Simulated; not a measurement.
# CdNi3N, revPBE0: a self-consistent calculation at fixed positions

Program: an electronic-structure code (development build), plane waves with its own PAW datasets. The cell is strained, with displaced atoms. It was generated, and needn't be a real material.

## Input

Lengths are in Å, energies in eV and positions fractional. Keys for the starting density, mixing and convergence are left out.

```yaml
crystal:
  lattice:
    - [3.867862, -0.024975, 0.021613]
    - [-0.024975, 3.79949, -0.045947]
    - [0.021613, -0.045947, 3.887116]
  atoms:
    - { symbol: Cd, position: [0.015432, 0.001698, 0.063315] }
    - { symbol: Ni, position: [0.942184, 0.494702, 0.541991] }
    - { symbol: Ni, position: [0.513639, 0.984235, 0.487302] }
    - { symbol: Ni, position: [0.466335, 0.46415, 0.004249] }
    - { symbol: "N", position: [0.508549, 0.537317, 0.488342] }
kpoints:
  mp_grid: { grid: [3, 3, 3], shift: [0, 0, 0] }
magnetization:
  spin_polarized: false
scf:
  occupations: { method: fermi_dirac, width: 0.0165 }
hamiltonian:
  pseudopotentials: { kind: paw }
  xc: revpbe0
basis:
  ecutwfc: 420
```

## Result

The hybrid ran on the mesh above. Its free energy and density were then corrected to a 5×5×5 mesh, by adding the change that a revPBE run showed between the two meshes.

- Free energy: -26167.3160 eV per cell, -5233.4632 eV per atom (its zero depends on the PAW datasets)
- Valence electrons: 79
- k-points at the start of the run: 14
- Spin: not polarised

Electrons near each atom are the smooth valence density's integral over a sphere (radii in Å: Cd 1.40, Ni 1.38, N 1.02). The spheres may overlap, only waves up to 11 Å⁻¹ are summed, and the values aren't ionic charges.

| Atom | Electrons |
|---|---|
| Cd 1 | 19.00 |
| Ni 2 | 18.37 |
| Ni 3 | 18.51 |
| Ni 4 | 18.11 |
| N 5 | 5.24 |

Long-wave Fourier components of the smooth valence density, as its integral over the cell times exp(-iG·r), in electrons:

| h k l | d, Å | Re | Im |
|---|---|---|---|
| 0 0 1 | 3.886 | -4.07 | -4.00 |
| 1 0 0 | 3.867 | -4.13 | 2.22 |
| 0 1 0 | 3.798 | -3.03 | -1.64 |
| 1 0 1 | 2.756 | 1.35 | -9.78 |
| 0 1 -1 | 2.749 | 1.34 | 4.10 |
| 1 -1 0 | 2.728 | 3.39 | -2.52 |
| 1 0 -1 | 2.726 | 4.65 | -9.59 |
| 1 1 0 | 2.693 | 2.08 | -1.95 |
| 0 1 1 | 2.685 | 1.50 | -13.3 |
| 1 -1 1 | 2.259 | 41.6 | -6.47 |
| 1 1 -1 | 2.223 | 38.4 | 15.3 |
| 1 -1 -1 | 2.207 | 39.2 | 6.45 |
| 1 1 1 | 2.204 | 39.7 | 2.66 |
| 0 0 2 | 1.943 | 37.4 | -10.2 |

This state isn't known to be the ground state.
